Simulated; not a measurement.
# Tb2Mn2Si2, a composed functional: a self-consistent calculation at fixed positions

Program: an electronic-structure code (development build), plane waves with its own PAW datasets. The cell is strained, with displaced atoms. It was generated, and needn't be a real material.

## Input

Lengths are in Å, energies in eV and positions fractional. Keys for the starting density, mixing and convergence are left out.

```yaml
crystal:
  lattice:
    - [3.983302, 0.042828, 0.020892]
    - [0.042828, 4.004349, -0.023395]
    - [0.037185, -0.04164, 7.048383]
  atoms:
    - { symbol: Tb, position: [0.022669, 0.530009, 0.616264] }
    - { symbol: Tb, position: [0.509511, 0.044594, 0.339949] }
    - { symbol: Mn, position: [0.991702, 0.98714, 0.00642] }
    - { symbol: Mn, position: [0.519379, 0.490958, 0.961635] }
    - { symbol: Si, position: [0.970166, 0.548242, 0.210807] }
    - { symbol: Si, position: [0.477019, 0.015049, 0.7732] }
kpoints:
  mp_grid: { grid: [5, 5, 3], shift: [0.5, 0.0, 0.5] }
magnetization:
  spin_polarized: false
scf:
  occupations: { method: gaussian, width: 0.0126 }
  lower_state_search: "off"
hamiltonian:
  pseudopotentials: { kind: paw }
  xc: { exchange: { b88: 0.27, rpbe: 0.73 }, correlation: lyp }
basis:
  ecutwfc: 420
```

## Result

- Free energy: -28981.9487 eV per cell, -4830.3248 eV per atom (its zero depends on the PAW datasets)
- Energy extrapolated to zero smearing: -28981.9475 eV per cell
- Valence electrons: 76
- k-points at the start of the run: 38
- Spin: not polarised

Electrons near each atom are the smooth valence density's integral over a sphere (radii in Å: Tb 1.40, Mn 1.40, Si 1.40). The spheres may overlap, only waves up to 11 Å⁻¹ are summed, and the values aren't ionic charges.

| Atom | Electrons |
|---|---|
| Tb 1 | 16.95 |
| Tb 2 | 16.97 |
| Mn 3 | 14.57 |
| Mn 4 | 14.55 |
| Si 5 | 3.62 |
| Si 6 | 3.59 |

Long-wave Fourier components of the smooth valence density, as its integral over the cell times exp(-iG·r), in electrons:

| h k l | d, Å | Re | Im |
|---|---|---|---|
| 0 0 1 | 7.048 | 6.96 | -0.19 |
| 0 1 0 | 4.003 | -0.23 | -0.50 |
| 1 0 0 | 3.982 | -0.05 | 1.05 |
| 0 0 2 | 3.524 | 14.1 | 2.91 |
| 0 1 -1 | 3.499 | 6.80 | 19.6 |
| 1 0 1 | 3.483 | 0.07 | 16.0 |
| 0 1 1 | 3.463 | -0.85 | -18.5 |
| 1 0 -1 | 3.451 | -4.21 | -10.2 |
| 1 1 0 | 2.854 | -3.03 | 8.11 |
| 1 -1 0 | 2.793 | -3.65 | -5.69 |
| 0 1 -2 | 2.661 | -9.55 | -13.0 |
| 1 0 2 | 2.653 | 4.32 | -24.5 |
| 1 1 -1 | 2.646 | 30.2 | -7.28 |
| 1 1 1 | 2.645 | 32.2 | -0.04 |

A later search on this cell and these settings reached a state 1.9 meV per atom lower, so the state above isn't the ground state.
